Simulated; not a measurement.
# Mn2O4, PBE +U: a self-consistent calculation at fixed positions

Program: an electronic-structure code (development build), plane waves with its own PAW datasets. The cell is a known structure type with other elements put in, at an estimated volume. It was generated, and needn't be a real material.

## Input

Lengths are in Å, energies in eV and positions fractional. Keys for the starting density, mixing and convergence are left out.

```yaml
crystal:
  lattice:
    - [4.54700169, 0.0, 0.0]
    - [0.0, 4.54700169, 0.0]
    - [0.0, 0.0, 2.98897919]
  atoms:
    - { symbol: Mn, position: [0.0, 0.0, 0.0], spin: 4.5 }
    - { symbol: Mn, position: [0.5, 0.5, 0.5], spin: -4.5 }
    - { symbol: O, position: [0.304, 0.304, 0.0] }
    - { symbol: O, position: [0.696, 0.696, 0.0] }
    - { symbol: O, position: [0.804, 0.196, 0.5] }
    - { symbol: O, position: [0.196, 0.804, 0.5] }
kpoints:
  mp_grid: { grid: [4, 4, 6], shift: [0.0, 0.0, 0.5] }
magnetization:
  spin_polarized: true
scf:
  occupations: { method: fermi_dirac }
hamiltonian:
  pseudopotentials: { kind: paw }
  xc: pbe
  hubbard:
    sites: [{ species: Mn, l: d, u_eff: 1.88 }]
    projectors: all-electron-ortho-atomic
basis:
  ecutwfc: 420
```

## Result

- Free energy: -10064.6782 eV per cell, -1677.4464 eV per atom (its zero depends on the PAW datasets)
- Energy extrapolated to zero smearing: -10064.6685 eV per cell
- Valence electrons: 54
- k-points at the start of the run: 21
- Spin: collinear
- Total spin moment of the cell: about 0.0 μB

Electrons near each atom are the smooth valence density's integral over a sphere (radii in Å: Mn 1.40, O 0.95). The spheres may overlap, only waves up to 11 Å⁻¹ are summed, and the values aren't ionic charges. The spin moments are the program's own, from other spheres that don't overlap.

| Atom | Electrons | Spin moment, μB |
|---|---|---|
| Mn 1 | 15.20 | 2.57 |
| Mn 2 | 15.20 | -2.57 |
| O 3 | 5.65 | -0.01 |
| O 4 | 5.65 | -0.01 |
| O 5 | 5.65 | 0.01 |
| O 6 | 5.65 | 0.01 |

Long-wave Fourier components of the smooth valence density, as its integral over the cell times exp(-iG·r), in electrons:

| h k l | d, Å | Re | Im |
|---|---|---|---|
| 1 1 0 | 3.215 | 23.0 | 0.00 |
| 1 -1 0 | 3.215 | 23.0 | 0.00 |
| 0 1 1 | 2.498 | 12.8 | 0.00 |
| 0 1 -1 | 2.498 | 12.8 | 0.00 |
| 1 0 1 | 2.498 | 12.8 | 0.00 |
| 1 0 -1 | 2.498 | 12.8 | 0.00 |
| 0 2 0 | 2.273 | 5.90 | 0.00 |
| 2 0 0 | 2.273 | 5.90 | 0.00 |
| 1 1 1 | 2.189 | -12.0 | 0.00 |
| 1 1 -1 | 2.189 | -12.0 | 0.00 |
| 1 -1 1 | 2.189 | 12.0 | 0.00 |
| 1 -1 -1 | 2.189 | 12.0 | 0.00 |
| 1 2 0 | 2.034 | 7.29 | 0.00 |
| 1 -2 0 | 2.034 | -7.29 | 0.00 |

This state isn't known to be the ground state.
